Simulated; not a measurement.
# W2Hg2O8, r2SCAN: a self-consistent calculation at fixed positions

Program: an electronic-structure code (development build), plane waves with its own PAW datasets. The cell matches entry 2012578 of the Crystallography Open Database, at 1.032 times its volume per atom.

## Input

Lengths are in Å, energies in eV and positions fractional. Keys for the starting density, mixing and convergence are left out.

```yaml
crystal:
  lattice:
    - [5.75050452, 3.03615278, 0.0]
    - [5.75050452, -3.03615278, 0.0]
    - [2.04894856, 0.0, -4.78009836]
  atoms:
    - { symbol: W, position: [0.1868, 0.8132, 0.75] }
    - { symbol: W, position: [0.8132, 0.1868, 0.25] }
    - { symbol: Hg, position: [0.5, 0.0, 0.0] }
    - { symbol: Hg, position: [0.0, 0.5, 0.5] }
    - { symbol: O, position: [0.1884, 0.0048, 0.9709] }
    - { symbol: O, position: [0.9952, 0.8116, 0.5291] }
    - { symbol: O, position: [0.8116, 0.9952, 0.0291] }
    - { symbol: O, position: [0.0048, 0.1884, 0.4709] }
    - { symbol: O, position: [0.4811, 0.7491, 0.5277] }
    - { symbol: O, position: [0.2509, 0.5189, 0.9723] }
    - { symbol: O, position: [0.5189, 0.2509, 0.4723] }
    - { symbol: O, position: [0.7491, 0.4811, 0.0277] }
kpoints:
  mp_grid: { grid: [4, 4, 4], shift: [0.5, 0.5, 0.0] }
magnetization:
  spin_polarized: false
scf:
  occupations: { method: fermi_dirac }
  lower_state_search: "off"
hamiltonian:
  pseudopotentials: { kind: paw }
  xc: r2scan
basis:
  ecutwfc: 500
```

## Result

- Free energy: -52998.5122 eV per cell, -4416.5427 eV per atom (its zero depends on the PAW datasets)
- Energy extrapolated to zero smearing: -52998.5122 eV per cell
- Valence electrons: 116
- k-points at the start of the run: 22
- Spin: not polarised

Electrons near each atom are the smooth valence density's integral over a sphere (radii in Å: W 1.40, Hg 1.40, O 0.95). The spheres may overlap, only waves up to 11 Å⁻¹ are summed, and the values aren't ionic charges.

| Atom | Electrons |
|---|---|
| W 1 | 13.55 |
| W 2 | 13.55 |
| Hg 3 | 18.52 |
| Hg 4 | 18.52 |
| O 5 | 5.77 |
| O 6 | 5.77 |
| O 7 | 5.77 |
| O 8 | 5.77 |
| O 9 | 5.75 |
| O 10 | 5.75 |
| O 11 | 5.75 |
| O 12 | 5.75 |

Long-wave Fourier components of the smooth valence density, as its integral over the cell times exp(-iG·r), in electrons:

| h k l | d, Å | Re | Im |
|---|---|---|---|
| 1 1 0 | 5.285 | -1.59 | 0.00 |
| 0 1 0 | 5.265 | 12.4 | 0.00 |
| 1 0 0 | 5.265 | 12.4 | 0.00 |
| 0 1 1 | 3.945 | 5.70 | 0.00 |
| 1 0 1 | 3.945 | -5.70 | 0.00 |
| 0 1 -1 | 3.237 | 40.4 | 0.00 |
| 1 0 -1 | 3.237 | -40.4 | 0.00 |
| 1 2 1 | 3.091 | -38.9 | 0.00 |
| 2 1 1 | 3.091 | 38.9 | 0.00 |
| 1 2 0 | 3.048 | 8.55 | 0.00 |
| 2 1 0 | 3.048 | 8.55 | 0.00 |
| 1 -1 0 | 3.036 | -30.1 | 0.00 |
| 2 2 0 | 2.643 | 6.45 | 0.00 |
| 0 2 0 | 2.633 | 15.7 | 0.00 |

This state isn't known to be the ground state.
